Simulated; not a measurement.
# Mn2P2Li2Y, PBE: a self-consistent calculation at fixed positions

Program: an electronic-structure code (development build), plane waves with its own PAW datasets. The cell is a crystal's, with a point defect. It was generated, and needn't be a real material.

## Input

Lengths are in Å, energies in eV and positions fractional. Keys for the starting density, mixing and convergence are left out.

```yaml
crystal:
  lattice:
    - [4.620589, 0.072414, -0.089042]
    - [0.072414, 4.424911, -0.059829]
    - [-0.128339, -0.086233, 6.846166]
  atoms:
    - { symbol: Mn, position: [0.983635, 0.975172, 0.002978] }
    - { symbol: Mn, position: [0.502624, 0.469414, 0.004606] }
    - { symbol: P, position: [0.990152, 0.513923, 0.760482] }
    - { symbol: P, position: [0.521877, 0.01116, 0.216067] }
    - { symbol: Li, position: [0.980349, 0.006857, 0.501492] }
    - { symbol: Li, position: [0.522349, 0.470532, 0.484273] }
    - { symbol: "Y", position: [0.528545, 0.995845, 0.717881] }
kpoints:
  mp_grid: { grid: [4, 4, 3], shift: [0.5, 0.0, 0.0] }
magnetization:
  spin_polarized: false
scf:
  occupations: { method: cold, width: 0.0398 }
  lower_state_search: "off"
hamiltonian:
  pseudopotentials: { kind: paw }
  xc: pbe
basis:
  ecutwfc: 420
```

## Result

- Free energy: -13564.9299 eV per cell, -1937.8471 eV per atom (its zero depends on the PAW datasets)
- Energy extrapolated to zero smearing: -13564.9294 eV per cell
- Valence electrons: 57
- k-points at the start of the run: 24
- Spin: not polarised

Electrons near each atom are the smooth valence density's integral over a sphere (radii in Å: Mn 1.40, P 1.39, Li 1.40, Y 1.40). The spheres may overlap, only waves up to 11 Å⁻¹ are summed, and the values aren't ionic charges.

| Atom | Electrons |
|---|---|
| Mn 1 | 14.09 |
| Mn 2 | 14.11 |
| P 3 | 4.29 |
| P 4 | 4.29 |
| Li 5 | 2.64 |
| Li 6 | 2.66 |
| Y 7 | 9.02 |

Long-wave Fourier components of the smooth valence density, as its integral over the cell times exp(-iG·r), in electrons:

| h k l | d, Å | Re | Im |
|---|---|---|---|
| 0 0 1 | 6.841 | 21.9 | 8.22 |
| 1 0 0 | 4.616 | -7.61 | 4.22 |
| 0 1 0 | 4.422 | 7.57 | -0.74 |
| 1 0 -1 | 3.895 | 1.80 | 1.51 |
| 1 0 1 | 3.762 | -0.15 | -0.16 |
| 0 1 -1 | 3.757 | -0.21 | -1.69 |
| 0 1 1 | 3.672 | -1.45 | 1.69 |
| 0 0 2 | 3.420 | 16.2 | -3.58 |
| 1 1 0 | 3.244 | 15.2 | 6.40 |
| 1 -1 0 | 3.145 | 15.4 | -2.11 |
| 1 1 -1 | 2.984 | 17.6 | 9.88 |
| 1 1 1 | 2.882 | 16.4 | -1.34 |
| 1 -1 -1 | 2.865 | 17.8 | 2.74 |
| 1 -1 1 | 2.849 | 16.2 | -7.79 |

This state isn't known to be the ground state.
